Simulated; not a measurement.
# Sn2P2O6H2, r2SCAN: a self-consistent calculation at fixed positions

Program: an electronic-structure code (development build), plane waves with its own PAW datasets. The cell is strained, with displaced atoms. It was generated, and needn't be a real material.

## Input

Lengths are in Å, energies in eV and positions fractional. Keys for the starting density, mixing and convergence are left out.

```yaml
crystal:
  lattice:
    - [4.598509, -0.088507, 3.930437]
    - [3.693933, -6.16939, -0.107735]
    - [2.510881, -0.071082, -4.09424]
  atoms:
    - { symbol: Sn, position: [0.756809, 0.275168, 0.81968] }
    - { symbol: Sn, position: [0.031687, 0.725396, 0.59551] }
    - { symbol: P, position: [0.365943, 0.27616, 0.251748] }
    - { symbol: P, position: [0.649397, 0.720518, 0.035072] }
    - { symbol: O, position: [0.596186, 0.160033, 0.169906] }
    - { symbol: O, position: [0.771069, 0.833449, 0.837128] }
    - { symbol: O, position: [0.144155, 0.447718, 0.972383] }
    - { symbol: O, position: [0.576699, 0.572708, 0.909444] }
    - { symbol: O, position: [0.393775, 0.385386, 0.496863] }
    - { symbol: O, position: [0.799695, 0.619952, 0.375528] }
    - { symbol: H, position: [0.267603, 0.142017, 0.377863] }
    - { symbol: H, position: [0.409723, 0.862701, 0.009239] }
kpoints:
  mp_grid: { grid: [4, 3, 4], shift: [0.5, 0.0, 0.0] }
magnetization:
  spin_polarized: false
scf:
  occupations: { method: cold, width: 0.2664 }
  lower_state_search: "off"
hamiltonian:
  pseudopotentials: { kind: paw }
  xc: r2scan
total_charge: 1
basis:
  ecutwfc: 500
```

## Result

- Free energy: -17046.5970 eV per cell, -1420.5497 eV per atom (its zero depends on the PAW datasets)
- Energy extrapolated to zero smearing: -17046.6072 eV per cell
- Valence electrons: 75
- k-points at the start of the run: 24
- Spin: not polarised

Electrons near each atom are the smooth valence density's integral over a sphere (radii in Å: Sn 1.40, P 1.39, O 0.95, H 0.66). The spheres may overlap, only waves up to 11 Å⁻¹ are summed, and the values aren't ionic charges.

| Atom | Electrons |
|---|---|
| Sn 1 | 11.95 |
| Sn 2 | 12.06 |
| P 3 | 8.59 |
| P 4 | 8.71 |
| O 5 | 5.93 |
| O 6 | 5.91 |
| O 7 | 5.96 |
| O 8 | 5.88 |
| O 9 | 5.79 |
| O 10 | 5.89 |
| H 11 | 0.80 |
| H 12 | 0.81 |

Long-wave Fourier components of the smooth valence density, as its integral over the cell times exp(-iG·r), in electrons:

| h k l | d, Å | Re | Im |
|---|---|---|---|
| 0 1 0 | 6.085 | -16.6 | 0.90 |
| 1 1 0 | 5.436 | -3.18 | 18.1 |
| 1 0 0 | 5.290 | -1.55 | 16.4 |
| 0 1 1 | 4.472 | -4.56 | -10.5 |
| 0 0 1 | 4.366 | 4.72 | 10.9 |
| 1 0 -1 | 4.035 | -0.45 | 0.43 |
| 1 1 1 | 3.458 | 0.38 | 0.58 |
| 1 2 0 | 3.411 | 1.92 | -10.7 |
| 1 -1 -1 | 3.374 | -1.42 | 19.1 |
| 1 1 -1 | 3.352 | 1.62 | -19.9 |
| 1 -1 0 | 3.303 | 1.40 | -9.58 |
| 0 2 1 | 3.138 | -4.97 | -5.78 |
| 1 2 1 | 3.067 | 14.2 | -14.9 |
| 0 2 0 | 3.042 | -15.8 | -1.02 |

This state isn't known to be the ground state.
